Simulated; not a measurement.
# SmO6C3H3, r2SCAN: a self-consistent calculation at fixed positions

Program: an electronic-structure code (development build), plane waves with its own PAW datasets. The cell is strained, with displaced atoms. It was generated, and needn't be a real material.

## Input

Lengths are in Å, energies in eV and positions fractional. Keys for the starting density, mixing and convergence are left out.

```yaml
crystal:
  lattice:
    - [5.2311, 3.090434, 1.353476]
    - [-5.24216, 3.066554, 1.451194]
    - [-0.026211, -6.093584, 1.258348]
  atoms:
    - { symbol: Sm, position: [0.789633, 0.794859, 0.802606] }
    - { symbol: O, position: [0.962883, 0.538863, 0.951456] }
    - { symbol: O, position: [0.978948, 0.980756, 0.586594] }
    - { symbol: O, position: [0.570042, 0.979221, 0.967602] }
    - { symbol: O, position: [0.262996, 0.512166, 0.240694] }
    - { symbol: O, position: [0.268085, 0.272284, 0.512628] }
    - { symbol: O, position: [0.484346, 0.239352, 0.226866] }
    - { symbol: C, position: [0.188637, 0.679166, 0.186403] }
    - { symbol: C, position: [0.196473, 0.187164, 0.65133] }
    - { symbol: C, position: [0.683619, 0.237266, 0.217222] }
    - { symbol: H, position: [0.448976, 0.987728, 0.480005] }
    - { symbol: H, position: [0.483712, 0.486083, 0.988985] }
    - { symbol: H, position: [0.036577, 0.489521, 0.478242] }
kpoints:
  mp_grid: { grid: [5, 5, 5], shift: [0.5, 0.0, 0.0] }
magnetization:
  spin_polarized: false
scf:
  occupations: { method: methfessel_paxton, width: 0.1909 }
hamiltonian:
  pseudopotentials: { kind: paw }
  xc: r2scan
basis:
  ecutwfc: 500
```

## Result

- Free energy: -12463.4355 eV per cell, -958.7258 eV per atom (its zero depends on the PAW datasets)
- Energy extrapolated to zero smearing: -12463.4176 eV per cell
- Valence electrons: 67
- k-points at the start of the run: 63
- Spin: not polarised

Electrons near each atom are the smooth valence density's integral over a sphere (radii in Å: Sm 1.40, O 0.95, C 1.06, H 0.66). The spheres may overlap, only waves up to 11 Å⁻¹ are summed, and the values aren't ionic charges.

| Atom | Electrons |
|---|---|
| Sm 1 | 13.50 |
| O 2 | 6.55 |
| O 3 | 6.16 |
| O 4 | 6.09 |
| O 5 | 5.85 |
| O 6 | 5.93 |
| O 7 | 5.98 |
| C 8 | 6.61 |
| C 9 | 5.73 |
| C 10 | 5.61 |
| H 11 | 0.77 |
| H 12 | 0.73 |
| H 13 | 0.66 |

Long-wave Fourier components of the smooth valence density, as its integral over the cell times exp(-iG·r), in electrons:

| h k l | d, Å | Re | Im |
|---|---|---|---|
| 1 0 -1 | 5.290 | 10.9 | 0.30 |
| 0 1 -1 | 5.268 | 10.1 | -0.71 |
| 1 -1 0 | 5.236 | 10.4 | 0.20 |
| 0 1 0 | 3.751 | 1.75 | 0.11 |
| 1 0 0 | 3.708 | 1.72 | 0.38 |
| 0 0 1 | 3.671 | 4.00 | 2.17 |
| 1 1 -1 | 3.088 | -13.9 | 15.5 |
| 1 1 -2 | 3.056 | -6.78 | 1.78 |
| 2 -1 -1 | 3.038 | -4.37 | 2.33 |
| 1 -1 -1 | 3.033 | -12.8 | -14.7 |
| 1 -2 1 | 3.025 | -2.79 | -2.03 |
| 1 -1 1 | 2.979 | -13.7 | 14.4 |
| 0 2 -1 | 2.673 | 10.6 | -0.67 |
| 1 -2 0 | 2.650 | 11.4 | -1.14 |

This state isn't known to be the ground state.
